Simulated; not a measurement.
# TbF4, PBE: a self-consistent calculation at fixed positions

Program: an electronic-structure code (development build), plane waves with its own PAW datasets. The system is an isolated atom, molecule or cluster in a periodic box.

## Input

Lengths are in Å, energies in eV and positions fractional. Keys for the starting density, mixing and convergence are left out.

```yaml
crystal:
  lattice:
    - [12.727143, 0.0, 0.0]
    - [0.0, 13.462922, 0.0]
    - [0.0, 0.0, 13.382517]
  atoms:
    - { symbol: Tb, position: [0.49529218, 0.485803373, 0.51799547] }
    - { symbol: F, position: [0.370272184, 0.49734689, 0.647860938] }
    - { symbol: F, position: [0.404856346, 0.46601402, 0.352139062] }
    - { symbol: F, position: [0.629727816, 0.35003598, 0.527141032] }
    - { symbol: F, position: [0.595355847, 0.64996402, 0.511533738] }
kpoints:
  mp_grid: { grid: [1, 1, 1], shift: [0.0, 0.0, 0.0] }
magnetization:
  spin_polarized: false
scf:
  occupations: { method: fermi_dirac }
  lower_state_search: "off"
hamiltonian:
  pseudopotentials: { kind: paw }
  xc: pbe
total_charge: -1
basis:
  ecutwfc: 420
```

## Result

- Free energy: -13177.9632 eV per cell, -2635.5926 eV per atom (its zero depends on the PAW datasets)
- Energy extrapolated to zero smearing: -13177.4844 eV per cell
- Valence electrons: 48
- k-points at the start of the run: 1
- Spin: not polarised

Electrons near each atom are the smooth valence density's integral over a sphere (radii in Å: Tb 1.40, F 0.96). The spheres may overlap, only waves up to 11 Å⁻¹ are summed, and the values aren't ionic charges.

| Atom | Electrons |
|---|---|
| Tb 1 | 16.50 |
| F 2 | 6.61 |
| F 3 | 6.58 |
| F 4 | 6.59 |
| F 5 | 6.58 |

Long-wave Fourier components of the smooth valence density, as its integral over the cell times exp(-iG·r), in electrons:

| h k l | d, Å | Re | Im |
|---|---|---|---|
| 0 1 0 | 13.463 | -40.6 | -3.24 |
| 0 0 1 | 13.383 | -40.8 | 3.73 |
| 1 0 0 | 12.727 | -39.7 | -0.48 |
| 0 1 1 | 9.491 | 33.4 | -0.63 |
| 0 1 -1 | 9.491 | 34.2 | 5.47 |
| 1 1 0 | 9.249 | 34.1 | 6.30 |
| 1 -1 0 | 9.249 | 34.1 | 2.25 |
| 1 0 1 | 9.222 | 34.0 | -5.57 |
| 1 0 -1 | 9.222 | 34.4 | -0.89 |
| 1 1 1 | 7.609 | -29.2 | 1.01 |
| 1 1 -1 | 7.609 | -29.3 | -4.92 |
| 1 -1 1 | 7.609 | -29.5 | 1.60 |
| 1 -1 -1 | 7.609 | -27.8 | 0.05 |
| 0 2 0 | 6.731 | 24.9 | 6.02 |

This state isn't known to be the ground state.
